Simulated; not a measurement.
# F8Ga2Sr2, PBE: a self-consistent calculation at fixed positions

Program: an electronic-structure code (development build), plane waves with its own PAW datasets. The cell is a known structure type with other elements put in, at an estimated volume. It was generated, and needn't be a real material.

## Input

Lengths are in Å, energies in eV and positions fractional. Keys for the starting density, mixing and convergence are left out.

```yaml
crystal:
  lattice:
    - [0.0, 5.592349, 0.0]
    - [5.592349, 0.0, 0.0]
    - [2.796175, 2.796175, -5.982931]
  atoms:
    - { symbol: F, position: [0.227, 0.322, 0.836] }
    - { symbol: F, position: [0.072, 0.187, 0.336] }
    - { symbol: F, position: [0.937, 0.842, 0.836] }
    - { symbol: F, position: [0.592, 0.477, 0.336] }
    - { symbol: F, position: [0.523, 0.928, 0.664] }
    - { symbol: F, position: [0.678, 0.063, 0.164] }
    - { symbol: F, position: [0.813, 0.408, 0.664] }
    - { symbol: F, position: [0.158, 0.773, 0.164] }
    - { symbol: Ga, position: [0.0, 0.0, 0.0] }
    - { symbol: Ga, position: [0.75, 0.25, 0.5] }
    - { symbol: Sr, position: [0.5, 0.5, 0.0] }
    - { symbol: Sr, position: [0.25, 0.75, 0.5] }
kpoints:
  mp_grid: { grid: [4, 4, 3], shift: [0.0, 0.0, 0.5] }
magnetization:
  spin_polarized: false
scf:
  occupations: { method: gaussian, width: 0.2581 }
  lower_state_search: "off"
hamiltonian:
  pseudopotentials: { kind: paw }
  xc: pbe
total_charge: -1
basis:
  ecutwfc: 420
```

## Result

- Free energy: -21124.0352 eV per cell, -1760.3363 eV per atom (its zero depends on the PAW datasets)
- Energy extrapolated to zero smearing: -21123.9862 eV per cell
- Valence electrons: 103
- k-points at the start of the run: 26
- Spin: not polarised

Electrons near each atom are the smooth valence density's integral over a sphere (radii in Å: F 0.96, Ga 1.40, Sr 1.40). The spheres may overlap, only waves up to 11 Å⁻¹ are summed, and the values aren't ionic charges.

| Atom | Electrons |
|---|---|
| F 1 | 6.75 |
| F 2 | 6.75 |
| F 3 | 6.75 |
| F 4 | 6.75 |
| F 5 | 6.75 |
| F 6 | 6.75 |
| F 7 | 6.75 |
| F 8 | 6.75 |
| Ga 9 | 13.22 |
| Ga 10 | 13.22 |
| Sr 11 | 8.00 |
| Sr 12 | 8.00 |

Long-wave Fourier components of the smooth valence density, as its integral over the cell times exp(-iG·r), in electrons:

| h k l | d, Å | Re | Im |
|---|---|---|---|
| 0 1 0 | 5.066 | 8.08 | -8.08 |
| 1 0 0 | 5.066 | 8.08 | 8.08 |
| 0 1 1 | 5.066 | 8.08 | 8.08 |
| 1 0 1 | 5.066 | 8.08 | -8.08 |
| 1 1 0 | 3.299 | 30.1 | 0.00 |
| 1 1 2 | 3.299 | 30.1 | 0.00 |
| 1 -1 -1 | 3.299 | 30.1 | 0.00 |
| 1 -1 1 | 3.299 | 30.1 | 0.00 |
| 1 0 -1 | 3.247 | 10.8 | -10.8 |
| 0 1 2 | 3.247 | 10.8 | -10.8 |
| 0 1 -1 | 3.247 | 10.8 | 10.8 |
| 1 0 2 | 3.247 | 10.8 | 10.8 |
| 0 0 2 | 2.991 | 6.48 | 0.00 |
| 0 2 1 | 2.796 | -0.34 | 0.00 |

This state isn't known to be the ground state.
